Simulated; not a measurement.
# Tl2Na2, a composed functional: a self-consistent calculation at fixed positions

Program: an electronic-structure code (development build), plane waves with its own PAW datasets. The cell is a known structure type with other elements put in, at an estimated volume, with no exact symmetry. It was generated, and needn't be a real material.

## Input

Lengths are in Å, energies in eV and positions fractional. Keys for the starting density, mixing and convergence are left out.

```yaml
crystal:
  lattice:
    - [0.01313768, 3.65844959, 3.62820352]
    - [3.64579217, 7.573e-05, 3.64126647]
    - [3.62810189, 3.65382126, 0.01776601]
  atoms:
    - { symbol: Tl, position: [0.520657, 0.505975, 0.494423] }
    - { symbol: Tl, position: [0.764422, 0.754485, 0.740567] }
    - { symbol: Na, position: [0.986609, 0.98228, 0.005391] }
    - { symbol: Na, position: [0.251407, 0.273669, 0.248548] }
kpoints:
  mp_grid: { grid: [4, 4, 4], shift: [0.5, 0.0, 0.5] }
magnetization:
  spin_polarized: false
scf:
  occupations: { method: fermi_dirac }
  lower_state_search: "off"
hamiltonian:
  pseudopotentials: { kind: paw }
  xc: { exchange: r2scan, correlation: pbe }
basis:
  ecutwfc: 500
```

## Result

- Free energy: -25891.2358 eV per cell, -6472.8089 eV per atom (its zero depends on the PAW datasets)
- Energy extrapolated to zero smearing: -25891.2220 eV per cell
- Valence electrons: 44
- k-points at the start of the run: 32
- Spin: not polarised

Electrons near each atom are the smooth valence density's integral over a sphere (radii in Å: Tl 1.40, Na 1.40). The spheres may overlap, only waves up to 11 Å⁻¹ are summed, and the values aren't ionic charges.

| Atom | Electrons |
|---|---|
| Tl 1 | 11.34 |
| Tl 2 | 11.34 |
| Na 3 | 8.31 |
| Na 4 | 8.30 |

Long-wave Fourier components of the smooth valence density, as its integral over the cell times exp(-iG·r), in electrons:

| h k l | d, Å | Re | Im |
|---|---|---|---|
| 1 1 1 | 4.212 | -1.31 | 0.53 |
| 0 1 0 | 4.212 | -2.71 | 3.08 |
| 1 0 0 | 4.192 | -0.99 | 3.60 |
| 0 0 1 | 4.184 | -2.29 | 1.22 |
| 1 0 1 | 3.656 | -0.04 | -0.18 |
| 0 1 1 | 3.630 | 0.05 | 1.27 |
| 1 1 0 | 3.626 | -0.11 | 2.11 |
| 1 -1 0 | 2.578 | 23.8 | -0.19 |
| 1 2 1 | 2.576 | 23.2 | -1.61 |
| 2 1 1 | 2.576 | 23.3 | -1.80 |
| 1 1 2 | 2.575 | 23.7 | -0.63 |
| 0 1 -1 | 2.573 | 23.6 | -0.99 |
| 1 0 -1 | 2.555 | 23.4 | -1.15 |
| 2 1 2 | 2.203 | 0.77 | 1.05 |

This state isn't known to be the ground state.
